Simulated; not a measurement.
# EuGeS4Ho2, PBE: a self-consistent calculation at fixed positions

Program: an electronic-structure code (development build), plane waves with its own PAW datasets. The cell is a known structure type with other elements put in, at an estimated volume. It was generated, and needn't be a real material.

## Input

Lengths are in Å, energies in eV and positions fractional. Keys for the starting density, mixing and convergence are left out.

```yaml
crystal:
  lattice:
    - [-3.473559, 3.473559, 4.084604]
    - [3.473559, -3.473559, 4.084604]
    - [3.473559, 3.473559, -4.084604]
  atoms:
    - { symbol: Eu, position: [0.0, 0.0, 0.0] }
    - { symbol: Ge, position: [0.5, 0.5, 0.0] }
    - { symbol: S, position: [0.46722, 0.46722, 0.60724] }
    - { symbol: S, position: [0.53278, 0.14002, 0.0] }
    - { symbol: S, position: [0.85998, 0.85998, 0.39276] }
    - { symbol: S, position: [0.14002, 0.53278, 0.0] }
    - { symbol: Ho, position: [0.75, 0.25, 0.5] }
    - { symbol: Ho, position: [0.25, 0.75, 0.5] }
kpoints:
  mp_grid: { grid: [4, 4, 4], shift: [0.5, 0.5, 0.5] }
magnetization:
  spin_polarized: false
scf:
  occupations: { method: fermi_dirac, width: 0.1445 }
  lower_state_search: "off"
hamiltonian:
  pseudopotentials: { kind: paw }
  xc: pbe
basis:
  ecutwfc: 420
```

## Result

- Free energy: -39307.3949 eV per cell, -4913.4244 eV per atom (its zero depends on the PAW datasets)
- Energy extrapolated to zero smearing: -39305.6824 eV per cell
- Valence electrons: 97
- k-points at the start of the run: 11
- Spin: not polarised

Electrons near each atom are the smooth valence density's integral over a sphere (radii in Å: Eu 1.40, Ge 1.40, S 1.32, Ho 1.40). The spheres may overlap, only waves up to 11 Å⁻¹ are summed, and the values aren't ionic charges.

| Atom | Electrons |
|---|---|
| Eu 1 | 14.67 |
| Ge 2 | 13.05 |
| S 3 | 5.45 |
| S 4 | 5.45 |
| S 5 | 5.45 |
| S 6 | 5.45 |
| Ho 7 | 19.11 |
| Ho 8 | 19.11 |

Long-wave Fourier components of the smooth valence density, as its integral over the cell times exp(-iG·r), in electrons:

| h k l | d, Å | Re | Im |
|---|---|---|---|
| 0 1 0 | 5.292 | -1.66 | 0.00 |
| 0 1 -1 | 5.292 | -1.66 | 0.00 |
| 1 0 0 | 5.292 | -1.66 | 0.00 |
| 1 0 -1 | 5.292 | -1.66 | 0.00 |
| 0 0 1 | 4.912 | -7.69 | 0.00 |
| 1 -1 0 | 4.912 | -7.69 | 0.00 |
| 1 1 -1 | 4.085 | -16.7 | 0.00 |
| 1 -1 1 | 3.474 | 40.5 | 0.00 |
| 1 -1 -1 | 3.474 | 40.5 | 0.00 |
| 0 2 -1 | 3.141 | 47.5 | -9.12 |
| 1 1 0 | 3.141 | 47.5 | 9.12 |
| 1 1 -2 | 3.141 | 47.5 | 9.12 |
| 2 0 -1 | 3.141 | 47.5 | -9.12 |
| 0 1 1 | 2.904 | 1.34 | -5.07 |

This state isn't known to be the ground state.
